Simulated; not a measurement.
# Pa, a composed functional: a self-consistent calculation at fixed positions

Program: an electronic-structure code (development build), plane waves with its own PAW datasets. The cell is a known structure type with other elements put in, at an estimated volume. It was generated, and needn't be a real material.

## Input

Lengths are in Å, energies in eV and positions fractional. Keys for the starting density, mixing and convergence are left out.

```yaml
crystal:
  lattice:
    - [0.0, 2.350691, 2.350691]
    - [2.350691, 0.0, 2.350691]
    - [2.350691, 2.350691, 0.0]
  atoms:
    - { symbol: Pa, position: [0.0, 0.0, 0.0] }
kpoints:
  mp_grid: { grid: [7, 7, 7], shift: [0.0, 0.0, 0.0] }
magnetization:
  spin_polarized: false
scf:
  occupations: { method: fermi_dirac }
  lower_state_search: "off"
hamiltonian:
  pseudopotentials: { kind: paw }
  xc: { exchange: { rpbe: 0.78, rpw86: 0.22 }, correlation: lda }
basis:
  ecutwfc: 420
```

## Result

- Free energy: -13790.9177 eV per cell, -13790.9177 eV per atom (its zero depends on the PAW datasets)
- Energy extrapolated to zero smearing: -13790.8715 eV per cell
- Valence electrons: 13
- k-points at the start of the run: 20
- Spin: not polarised

Electrons near each atom are the smooth valence density's integral over a sphere (radii in Å: Pa 1.40). The spheres may overlap, only waves up to 11 Å⁻¹ are summed, and the values aren't ionic charges.

| Atom | Electrons |
|---|---|
| Pa 1 | 10.00 |

Long-wave Fourier components of the smooth valence density, as its integral over the cell times exp(-iG·r), in electrons:

| h k l | d, Å | Re | Im |
|---|---|---|---|
| 0 0 1 | 2.714 | 3.85 | 0.00 |
| 0 1 0 | 2.714 | 3.85 | 0.00 |
| 1 0 0 | 2.714 | 3.85 | 0.00 |
| 1 1 1 | 2.714 | 3.85 | 0.00 |
| 0 1 1 | 2.351 | 2.70 | 0.00 |
| 1 0 1 | 2.351 | 2.70 | 0.00 |
| 1 1 0 | 2.351 | 2.70 | 0.00 |
| 1 1 2 | 1.662 | 0.71 | 0.00 |
| 1 2 1 | 1.662 | 0.71 | 0.00 |
| 1 -1 0 | 1.662 | 0.71 | 0.00 |
| 2 1 1 | 1.662 | 0.71 | 0.00 |
| 0 1 -1 | 1.662 | 0.71 | 0.00 |
| 1 0 -1 | 1.662 | 0.71 | 0.00 |
| 1 2 0 | 1.417 | 0.05 | 0.00 |

This state isn't known to be the ground state.
